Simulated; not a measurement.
# K2Al2O4, Hartree-Fock: a self-consistent calculation at fixed positions

Program: an electronic-structure code (development build), plane waves with its own PAW datasets. The cell is a known structure type with other elements put in, then strained and with its atoms displaced. It was generated, and needn't be a real material.

## Input

Lengths are in Å, energies in eV and positions fractional. Keys for the starting density, mixing and convergence are left out.

```yaml
crystal:
  lattice:
    - [4.301721, -0.089176, -0.010488]
    - [2.270748, -5.96004, -0.002667]
    - [0.013008, 0.002377, -5.457307]
  atoms:
    - { symbol: K, position: [0.292658, 0.416497, 0.761039] }
    - { symbol: K, position: [0.702254, 0.591615, 0.262724] }
    - { symbol: Al, position: [0.021299, 0.018912, 0.756385] }
    - { symbol: Al, position: [0.99462, 0.006502, 0.230489] }
    - { symbol: O, position: [0.123952, 0.785167, 0.005884] }
    - { symbol: O, position: [0.877846, 0.218388, 0.508433] }
    - { symbol: O, position: [0.860961, 0.23337, 0.004263] }
    - { symbol: O, position: [0.108593, 0.806008, 0.488092] }
kpoints:
  mp_grid: { grid: [3, 2, 2], shift: [0, 0, 0] }
magnetization:
  spin_polarized: false
scf:
  occupations: { method: gaussian, width: 0.0131 }
hamiltonian:
  pseudopotentials: { kind: paw }
  xc: hf
basis:
  ecutwfc: 420
```

## Result

The hybrid ran on the mesh above. Its free energy and density were then corrected to a 5×3×4 mesh, by adding the change that a PBE run showed between the two meshes.

- Free energy: -6341.6355 eV per cell, -792.7044 eV per atom (its zero depends on the PAW datasets)
- Valence electrons: 48
- k-points at the start of the run: 8
- Spin: not polarised

Electrons near each atom are the smooth valence density's integral over a sphere (radii in Å: K 1.40, Al 1.40, O 0.95). The spheres may overlap, only waves up to 11 Å⁻¹ are summed, and the values aren't ionic charges.

| Atom | Electrons |
|---|---|
| K 1 | 7.88 |
| K 2 | 7.88 |
| Al 3 | 3.28 |
| Al 4 | 3.56 |
| O 5 | 5.84 |
| O 6 | 5.85 |
| O 7 | 5.86 |
| O 8 | 5.83 |

Long-wave Fourier components of the smooth valence density, as the integral over the cell of the density times exp(-iG·r), in electrons:

| h k l | d, Å | Re | Im |
|---|---|---|---|
| 0 1 0 | 5.912 | -4.43 | -0.26 |
| 0 0 1 | 5.457 | 0.07 | -0.50 |
| 1 1 0 | 4.095 | 17.2 | -0.63 |
| 0 1 -1 | 4.012 | -8.38 | -0.04 |
| 0 1 1 | 4.008 | 6.36 | -0.68 |
| 1 0 0 | 3.988 | 14.0 | 0.58 |
| 1 1 1 | 3.282 | -10.0 | 0.71 |
| 1 1 -1 | 3.268 | 10.1 | 1.25 |
| 1 0 1 | 3.227 | 9.41 | -0.91 |
| 1 0 -1 | 3.212 | -10.5 | -0.63 |
| 1 2 0 | 2.966 | 1.80 | 0.16 |
| 0 2 0 | 2.956 | -11.7 | 1.94 |
| 1 -1 0 | 2.848 | -1.45 | -0.67 |
| 0 0 2 | 2.729 | 8.20 | 0.95 |

This state isn't known to be the ground state.
